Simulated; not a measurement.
# SrAg4As2, a composed functional: a self-consistent calculation at fixed positions

Program: an electronic-structure code (development build), plane waves with its own PAW datasets. The cell is a known structure type with other elements put in, then strained and with its atoms displaced. It was generated, and needn't be a real material.

## Input

Lengths are in Å, energies in eV and positions fractional. Keys for the starting density, mixing and convergence are left out.

```yaml
crystal:
  lattice:
    - [4.563004, 0.03558, -0.082109]
    - [-2.250689, 3.826789, 0.129705]
    - [-0.165053, -2.382891, 7.894941]
  atoms:
    - { symbol: Sr, position: [0.034, 0.98101, 0.995092] }
    - { symbol: Ag, position: [0.115553, 0.290963, 0.438] }
    - { symbol: Ag, position: [0.829929, 0.703822, 0.556937] }
    - { symbol: Ag, position: [0.490922, 0.945106, 0.33349] }
    - { symbol: Ag, position: [0.54649, 0.162771, 0.716353] }
    - { symbol: As, position: [0.272189, 0.531965, 0.766949] }
    - { symbol: As, position: [0.709955, 0.467166, 0.241561] }
kpoints:
  mp_grid: { grid: [3, 3, 1], shift: [0, 0, 0] }
magnetization:
  spin_polarized: false
scf:
  occupations: { method: methfessel_paxton, width: 0.0801 }
hamiltonian:
  pseudopotentials: { kind: paw }
  xc: { preset: r2scan0, exx: 0.286 }
basis:
  ecutwfc: 500
```

## Result

The hybrid ran on the mesh above. Its free energy and density were then corrected to a 5×5×3 mesh, by adding the change that an r2SCAN run showed between the two meshes.

- Free energy: -43697.2923 eV per cell, -6242.4703 eV per atom (its zero depends on the PAW datasets)
- Valence electrons: 116
- k-points at the start of the run: 5
- Spin: not polarised

Electrons near each atom are the smooth valence density's integral over a sphere (radii in Å: Sr 1.40, Ag 1.40, As 1.40). The spheres may overlap, only waves up to 11 Å⁻¹ are summed, and the values aren't ionic charges.

| Atom | Electrons |
|---|---|
| Sr 1 | 8.03 |
| Ag 2 | 18.27 |
| Ag 3 | 18.22 |
| Ag 4 | 18.34 |
| Ag 5 | 18.24 |
| As 6 | 14.23 |
| As 7 | 14.30 |

Long-wave Fourier components of the smooth valence density, as its integral over the cell times exp(-iG·r), in electrons:

| h k l | d, Å | Re | Im |
|---|---|---|---|
| 0 0 1 | 7.944 | -34.9 | 1.65 |
| 0 0 2 | 3.972 | -16.4 | 9.14 |
| 1 0 0 | 3.893 | -9.44 | 5.01 |
| 1 -1 0 | 3.875 | -2.64 | -4.97 |
| 0 1 -1 | 3.765 | 1.32 | 5.19 |
| 1 0 -1 | 3.759 | -10.7 | -4.05 |
| 0 1 0 | 3.706 | -3.46 | -6.95 |
| 1 -1 1 | 3.642 | -2.26 | -2.09 |
| 1 -1 -1 | 3.343 | 0.13 | -4.69 |
| 1 0 1 | 3.281 | 7.61 | -6.08 |
| 0 1 -2 | 3.163 | -0.64 | 1.88 |
| 0 1 1 | 3.061 | 3.33 | -3.01 |
| 1 0 -2 | 3.054 | 18.8 | 1.58 |
| 1 -1 2 | 2.937 | 6.19 | -2.50 |

This state isn't known to be the ground state.
